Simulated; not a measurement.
# Pt4P8, a composed functional: a self-consistent calculation at fixed positions

Program: an electronic-structure code (development build), plane waves with its own PAW datasets. The cell is a slab in vacuum. It was generated, and needn't be a real material.

## Input

Lengths are in Å, energies in eV and positions fractional. Keys for the starting density, mixing and convergence are left out.

```yaml
crystal:
  lattice:
    - [8.214955, 0.0, 0.0]
    - [0.004959, -5.739895, 0.0]
    - [0.0, 0.0, 13.416433]
  atoms:
    - { symbol: Pt, position: [0.692648, 0.993001, 0.184557] }
    - { symbol: Pt, position: [0.93266, 0.495581, 0.023293] }
    - { symbol: Pt, position: [0.429133, 0.493502, 0.042751] }
    - { symbol: Pt, position: [0.182275, 0.022738, 0.181518] }
    - { symbol: P, position: [0.168601, 0.368342, 0.110354] }
    - { symbol: P, position: [0.550811, 0.144157, 0.036232] }
    - { symbol: P, position: [0.934574, 0.875228, 0.11069] }
    - { symbol: P, position: [0.530528, 0.609131, 0.1914] }
    - { symbol: P, position: [0.174252, 0.621298, 0.265266] }
    - { symbol: P, position: [0.305028, 0.866789, 0.035283] }
    - { symbol: P, position: [0.426515, 0.127425, 0.2659] }
    - { symbol: P, position: [0.81128, 0.384243, 0.190032] }
kpoints:
  mp_grid: { grid: [3, 3, 1], shift: [0.5, 0.5, 0.0] }
magnetization:
  spin_polarized: false
scf:
  occupations: { method: gaussian, width: 0.293 }
  lower_state_search: "off"
hamiltonian:
  pseudopotentials: { kind: paw }
  xc: { exchange: r2scan, correlation: pbesol }
basis:
  ecutwfc: 500
```

## Result

- Free energy: -56287.8166 eV per cell, -4690.6514 eV per atom (its zero depends on the PAW datasets)
- Energy extrapolated to zero smearing: -56287.6640 eV per cell
- Valence electrons: 112
- k-points at the start of the run: 5
- Spin: not polarised

Electrons near each atom are the smooth valence density's integral over a sphere (radii in Å: Pt 1.40, P 1.39). The spheres may overlap, only waves up to 11 Å⁻¹ are summed, and the values aren't ionic charges.

| Atom | Electrons |
|---|---|
| Pt 1 | 17.07 |
| Pt 2 | 16.87 |
| Pt 3 | 17.29 |
| Pt 4 | 17.31 |
| P 5 | 4.84 |
| P 6 | 4.53 |
| P 7 | 4.56 |
| P 8 | 4.40 |
| P 9 | 4.06 |
| P 10 | 4.45 |
| P 11 | 4.22 |
| P 12 | 4.23 |

Long-wave Fourier components of the smooth valence density, as the integral over the cell of the density times exp(-iG·r), in electrons:

| h k l | d, Å | Re | Im |
|---|---|---|---|
| 0 0 1 | 13.416 | 67.5 | -65.6 |
| 1 0 0 | 8.215 | -2.91 | -5.61 |
| 1 0 1 | 7.006 | -3.75 | 0.46 |
| 1 0 -1 | 7.006 | 2.91 | -4.51 |
| 0 0 2 | 6.708 | 2.79 | -52.2 |
| 0 1 0 | 5.740 | -0.87 | -3.09 |
| 0 1 1 | 5.277 | -16.3 | -18.8 |
| 0 1 -1 | 5.277 | -12.5 | 15.1 |
| 1 0 2 | 5.196 | 0.41 | -0.54 |
| 1 0 -2 | 5.196 | 1.46 | -1.27 |
| 1 1 0 | 4.707 | -2.42 | 2.63 |
| 1 -1 0 | 4.703 | -2.61 | -1.40 |
| 0 0 3 | 4.472 | -6.16 | -8.56 |
| 1 1 1 | 4.442 | 1.06 | 0.96 |

This state isn't known to be the ground state.
